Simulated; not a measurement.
# La4O12Co4, PBE: a self-consistent calculation at fixed positions

Program: an electronic-structure code (development build), plane waves with its own PAW datasets. The cell matches entry 1530874 of the Crystallography Open Database, at 1.037 times its volume per atom.

## Input

Lengths are in Å, energies in eV and positions fractional. Keys for the starting density, mixing and convergence are left out.

```yaml
crystal:
  lattice:
    - [5.40651416, 0.0, 0.0]
    - [5.24390173, 9.45637951, 0.0]
    - [2.62195087, 1.54413996, 4.468937]
  atoms:
    - { symbol: La, position: [0.25, 0.125, 0.25], spin: 0.0 }
    - { symbol: La, position: [0.25, 0.625, 0.25], spin: 0.0 }
    - { symbol: La, position: [0.75, 0.375, 0.75], spin: 0.0 }
    - { symbol: La, position: [0.75, 0.875, 0.75], spin: 0.0 }
    - { symbol: O, position: [0.1978, 0.15105, 0.75], spin: 0.0 }
    - { symbol: O, position: [0.1978, 0.65105, 0.75], spin: 0.0 }
    - { symbol: O, position: [0.75, 0.0989, 0.3021], spin: 0.0 }
    - { symbol: O, position: [0.75, 0.5989, 0.3021], spin: 0.0 }
    - { symbol: O, position: [0.3021, 0.375, 0.1978], spin: 0.0 }
    - { symbol: O, position: [0.3021, 0.875, 0.1978], spin: 0.0 }
    - { symbol: O, position: [0.8022, 0.34895, 0.25], spin: 0.0 }
    - { symbol: O, position: [0.8022, 0.84895, 0.25], spin: 0.0 }
    - { symbol: O, position: [0.25, 0.4011, 0.6979], spin: 0.0 }
    - { symbol: O, position: [0.25, 0.9011, 0.6979], spin: 0.0 }
    - { symbol: O, position: [0.6979, 0.125, 0.8022], spin: 0.0 }
    - { symbol: O, position: [0.6979, 0.625, 0.8022], spin: 0.0 }
    - { symbol: Co, position: [0.0, 0.0, 0.0], spin: 3.0 }
    - { symbol: Co, position: [0.0, 0.5, 0.0], spin: 3.0 }
    - { symbol: Co, position: [0.5, 0.25, 0.5], spin: -3.0 }
    - { symbol: Co, position: [0.5, 0.75, 0.5], spin: -3.0 }
kpoints:
  mp_grid: { grid: [4, 2, 4], shift: [0.0, 0.5, 0.0] }
magnetization:
  spin_polarized: true
scf:
  occupations: { method: fermi_dirac }
hamiltonian:
  pseudopotentials: { kind: paw }
  xc: pbe
basis:
  ecutwfc: 420
```

## Result

- Free energy: -52329.0643 eV per cell, -2616.4532 eV per atom (its zero depends on the PAW datasets)
- Energy extrapolated to zero smearing: -52328.8392 eV per cell
- Valence electrons: 184
- k-points at the start of the run: 16
- Spin: collinear
- Total spin moment of the cell: about -5.2 μB

Electrons near each atom are the smooth valence density's integral over a sphere (radii in Å: La 1.40, O 0.95, Co 1.39). The spheres may overlap, only waves up to 11 Å⁻¹ are summed, and the values aren't ionic charges. The spin moments are the program's own, from other spheres that don't overlap.

| Atom | Electrons | Spin moment, μB |
|---|---|---|
| La 1 | 8.17 | 0.00 |
| La 2 | 8.17 | 0.00 |
| La 3 | 8.17 | 0.00 |
| La 4 | 8.17 | 0.00 |
| O 5 | 5.68 | -0.03 |
| O 6 | 5.68 | -0.03 |
| O 7 | 5.68 | -0.03 |
| O 8 | 5.68 | -0.03 |
| O 9 | 5.68 | -0.03 |
| O 10 | 5.68 | -0.03 |
| O 11 | 5.68 | -0.03 |
| O 12 | 5.68 | -0.03 |
| O 13 | 5.68 | -0.03 |
| O 14 | 5.68 | -0.03 |
| O 15 | 5.68 | -0.03 |
| O 16 | 5.68 | -0.03 |
| Co 17 | 17.57 | -1.11 |
| Co 18 | 17.57 | -1.11 |
| Co 19 | 17.56 | -1.12 |
| Co 20 | 17.56 | -1.12 |

Long-wave Fourier components of the smooth valence density, as its integral over the cell times exp(-iG·r), in electrons:

| h k l | d, Å | Re | Im |
|---|---|---|---|
| 1 2 1 | 4.381 | 0.04 | 0.00 |
| 1 2 0 | 3.851 | 50.5 | 0.00 |
| 1 0 1 | 3.851 | 50.5 | 0.00 |
| 0 2 1 | 3.851 | 50.5 | 0.00 |
| 1 -2 0 | 2.744 | 42.5 | 0.00 |
| 0 2 -1 | 2.744 | 42.5 | 0.00 |
| 1 0 -1 | 2.744 | 42.5 | 0.00 |
| 1 4 1 | 2.703 | 45.4 | 0.00 |
| 2 2 1 | 2.703 | 45.4 | 0.00 |
| 1 2 2 | 2.703 | 45.4 | 0.00 |
| 1 4 0 | 2.325 | 18.3 | 0.00 |
| 0 4 1 | 2.325 | -18.3 | 0.00 |
| 2 0 1 | 2.325 | 18.3 | 0.00 |
| 1 0 2 | 2.325 | -18.3 | 0.00 |

This state isn't known to be the ground state.
